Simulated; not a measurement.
# P4Cr2, LDA with spin-orbit coupling: a self-consistent calculation at fixed positions

Program: an electronic-structure code (development build), plane waves with its own PAW datasets. The cell is strained, with displaced atoms. It was generated, and needn't be a real material.

## Input

Lengths are in Å, energies in eV and positions fractional. Keys for the starting density, mixing and convergence are left out.

```yaml
crystal:
  lattice:
    - [0.050029, 3.025071, -0.05769]
    - [4.228815, -1.444821, 0.022671]
    - [-0.602251, 1.619905, -6.420187]
  atoms:
    - { symbol: P, position: [0.60741, 0.829531, 0.635751] }
    - { symbol: P, position: [0.418499, 0.1932, 0.402616] }
    - { symbol: P, position: [0.19281, 0.261498, 0.945325] }
    - { symbol: P, position: [0.913163, 0.728409, 0.008049] }
    - { symbol: Cr, position: [0.854236, 0.341723, 0.714424] }
    - { symbol: Cr, position: [0.198231, 0.616055, 0.307859] }
kpoints:
  mp_grid: { grid: [6, 4, 3], shift: [0.5, 0.5, 0.5] }
magnetization:
  noncollinear: true
  spin_orbit: true
scf:
  occupations: { method: fermi_dirac, width: 0.0276 }
hamiltonian:
  pseudopotentials: { kind: paw_fr }
  xc: lda
basis:
  ecutwfc: 420
```

## Result

- Free energy: -9551.6378 eV per cell, -1591.9396 eV per atom (its zero depends on the PAW datasets)
- Energy extrapolated to zero smearing: -9551.6352 eV per cell
- Valence electrons: 48
- k-points at the start of the run: 36
- Spin: spinor wavefunctions, with every site's spin moment under 0.01 μB

Electrons near each atom are the smooth valence density's integral over a sphere (radii in Å: P 1.39, Cr 1.40). The spheres may overlap, only waves up to 11 Å⁻¹ are summed, and the values aren't ionic charges.

| Atom | Electrons |
|---|---|
| P 1 | 4.65 |
| P 2 | 4.62 |
| P 3 | 5.08 |
| P 4 | 4.73 |
| Cr 5 | 14.37 |
| Cr 6 | 13.58 |

Long-wave Fourier components of the smooth valence density, as the integral over the cell of the density times exp(-iG·r), in electrons:

| h k l | d, Å | Re | Im |
|---|---|---|---|
| 0 0 1 | 6.389 | -5.48 | 2.35 |
| 0 1 0 | 4.232 | -12.7 | -2.23 |
| 0 1 -1 | 3.697 | -11.3 | -2.06 |
| 0 1 1 | 3.380 | 15.0 | 1.95 |
| 0 0 2 | 3.194 | -12.4 | 3.26 |
| 1 0 1 | 2.810 | -14.2 | 3.57 |
| 1 0 0 | 2.807 | 7.70 | -1.76 |
| 1 -1 1 | 2.788 | 7.45 | -3.26 |
| 1 -1 0 | 2.711 | -14.1 | 4.33 |
| 0 1 -2 | 2.678 | 12.6 | 4.56 |
| 0 1 2 | 2.438 | 4.26 | -0.35 |
| 1 -1 2 | 2.424 | 12.6 | -5.20 |
| 1 0 2 | 2.388 | 3.79 | -0.85 |
| 1 0 -1 | 2.382 | 13.6 | -1.39 |

This state isn't known to be the ground state.
